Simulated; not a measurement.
# Ir4Ga4, PBE: a self-consistent calculation at fixed positions

Program: an electronic-structure code (development build), plane waves with its own PAW datasets. The cell is strained, with displaced atoms. It was generated, and needn't be a real material.

## Input

Lengths are in Å, energies in eV and positions fractional. Keys for the starting density, mixing and convergence are left out.

```yaml
crystal:
  lattice:
    - [6.091704, -0.002481, -0.009363]
    - [-0.002481, 6.114956, -0.010585]
    - [-0.004682, -0.005292, 3.045533]
  atoms:
    - { symbol: Ir, position: [0.276747, 0.252493, 0.511965] }
    - { symbol: Ir, position: [0.267729, 0.746205, 0.474643] }
    - { symbol: Ir, position: [0.721979, 0.248241, 0.530497] }
    - { symbol: Ir, position: [0.735069, 0.714296, 0.539226] }
    - { symbol: Ga, position: [0.971122, 0.014252, 0.989429] }
    - { symbol: Ga, position: [0.010695, 0.492112, 0.022462] }
    - { symbol: Ga, position: [0.508548, 0.00869, 0.062848] }
    - { symbol: Ga, position: [0.502379, 0.432799, 0.935734] }
kpoints:
  mp_grid: { grid: [3, 3, 6], shift: [0.0, 0.0, 0.5] }
magnetization:
  spin_polarized: false
scf:
  occupations: { method: fermi_dirac }
hamiltonian:
  pseudopotentials: { kind: paw }
  xc: pbe
basis:
  ecutwfc: 420
```

## Result

- Free energy: -62872.9817 eV per cell, -7859.1227 eV per atom (its zero depends on the PAW datasets)
- Energy extrapolated to zero smearing: -62872.9212 eV per cell
- Valence electrons: 120
- k-points at the start of the run: 27
- Spin: not polarised

Electrons near each atom are the smooth valence density's integral over a sphere (radii in Å: Ir 1.40, Ga 1.40). The spheres may overlap, only waves up to 11 Å⁻¹ are summed, and the values aren't ionic charges.

| Atom | Electrons |
|---|---|
| Ir 1 | 16.38 |
| Ir 2 | 15.91 |
| Ir 3 | 16.54 |
| Ir 4 | 16.01 |
| Ga 5 | 12.18 |
| Ga 6 | 12.32 |
| Ga 7 | 12.69 |
| Ga 8 | 13.45 |

Long-wave Fourier components of the smooth valence density, as its integral over the cell times exp(-iG·r), in electrons:

| h k l | d, Å | Re | Im |
|---|---|---|---|
| 0 1 0 | 6.115 | -2.76 | -7.38 |
| 1 0 0 | 6.092 | -8.34 | 2.11 |
| 1 -1 0 | 4.317 | -1.29 | -4.53 |
| 1 1 0 | 4.314 | -0.25 | 6.17 |
| 0 2 0 | 3.058 | -6.35 | 0.34 |
| 2 0 0 | 3.046 | -3.02 | 0.98 |
| 0 0 1 | 3.046 | -4.79 | 3.00 |
| 1 -2 0 | 2.733 | 3.21 | 8.15 |
| 1 2 0 | 2.732 | 11.8 | -3.43 |
| 0 1 -1 | 2.730 | 0.02 | 0.74 |
| 1 0 -1 | 2.727 | 10.7 | 2.98 |
| 2 -1 0 | 2.727 | 2.84 | 9.30 |
| 2 1 0 | 2.725 | 1.97 | -1.77 |
| 0 1 1 | 2.722 | 5.87 | -9.43 |

This state isn't known to be the ground state.
